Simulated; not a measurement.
# Ni2Ti2O6, PBE +U: a self-consistent calculation at fixed positions

Program: an electronic-structure code (development build), plane waves with its own PAW datasets. The cell is a known structure type with other elements put in, at an estimated volume. It was generated, and needn't be a real material.

## Input

Lengths are in Å, energies in eV and positions fractional. Keys for the starting density, mixing and convergence are left out.

```yaml
crystal:
  lattice:
    - [2.25912663, -4.37230664, 0.0]
    - [2.25912663, -1.60251744, -4.06804791]
    - [5.36062681, 0.0, 0.0]
  atoms:
    - { symbol: Ni, position: [0.642, 0.642, 0.074], spin: 2.0 }
    - { symbol: Ni, position: [0.358, 0.358, 0.926], spin: -2.0 }
    - { symbol: Ti, position: [0.858, 0.858, 0.426], spin: 1.0 }
    - { symbol: Ti, position: [0.142, 0.142, 0.574], spin: -1.0 }
    - { symbol: O, position: [0.055, 0.75, 0.75] }
    - { symbol: O, position: [0.445, 0.055, 0.75] }
    - { symbol: O, position: [0.75, 0.445, 0.75] }
    - { symbol: O, position: [0.945, 0.25, 0.25] }
    - { symbol: O, position: [0.555, 0.945, 0.25] }
    - { symbol: O, position: [0.25, 0.555, 0.25] }
kpoints:
  mp_grid: { grid: [5, 5, 4], shift: [0.5, 0.5, 0.0] }
magnetization:
  spin_polarized: true
scf:
  occupations: { method: fermi_dirac }
hamiltonian:
  pseudopotentials: { kind: paw }
  xc: pbe
  hubbard:
    projectors: all-electron-ortho-atomic
    sites:
      - { species: Ni, l: d, u_eff: 5.86 }
      - { species: Ti, l: d, u_eff: 4.17 }
      - { species: O, l: p, u_eff: 0.0 }
    v: [{ species: [Ni, O], l: [d, p], v: 1.03, r_cut: 2.27 }]
basis:
  ecutwfc: 420
```

## Result

- Free energy: -20079.4139 eV per cell, -2007.9414 eV per atom (its zero depends on the PAW datasets)
- Energy extrapolated to zero smearing: -20079.4139 eV per cell
- Valence electrons: 96
- k-points at the start of the run: 51
- Spin: collinear
- Total spin moment of the cell: about 0.0 μB

Electrons near each atom are the smooth valence density's integral over a sphere (radii in Å: Ni 1.38, Ti 1.40, O 0.95). The spheres may overlap, only waves up to 11 Å⁻¹ are summed, and the values aren't ionic charges. The spin moments are the program's own, from other spheres that don't overlap.

| Atom | Electrons | Spin moment, μB |
|---|---|---|
| Ni 1 | 18.23 | 1.58 |
| Ni 2 | 18.23 | -1.58 |
| Ti 3 | 11.87 | -0.01 |
| Ti 4 | 11.87 | 0.01 |
| O 5 | 5.81 | -0.01 |
| O 6 | 5.81 | -0.01 |
| O 7 | 5.81 | -0.01 |
| O 8 | 5.81 | 0.01 |
| O 9 | 5.81 | 0.01 |
| O 10 | 5.81 | 0.01 |

Long-wave Fourier components of the smooth valence density, as its integral over the cell times exp(-iG·r), in electrons:

| h k l | d, Å | Re | Im |
|---|---|---|---|
| 0 0 1 | 4.546 | 11.4 | 0.00 |
| 1 0 0 | 4.068 | -8.11 | 0.00 |
| 1 1 1 | 4.068 | -8.11 | 0.00 |
| 0 1 0 | 4.068 | -8.11 | 0.00 |
| 0 1 1 | 3.614 | -12.8 | 0.00 |
| 1 0 1 | 3.614 | -12.8 | 0.00 |
| 1 1 0 | 3.614 | -12.8 | 0.00 |
| 1 0 -1 | 2.662 | -32.2 | 0.00 |
| 1 1 2 | 2.662 | -32.2 | 0.00 |
| 0 1 -1 | 2.662 | -32.2 | 0.00 |
| 1 2 1 | 2.461 | 25.0 | 0.00 |
| 1 -1 0 | 2.461 | 25.0 | 0.00 |
| 2 1 1 | 2.461 | 25.0 | 0.00 |
| 0 1 2 | 2.297 | 2.96 | 0.00 |

This state isn't known to be the ground state.
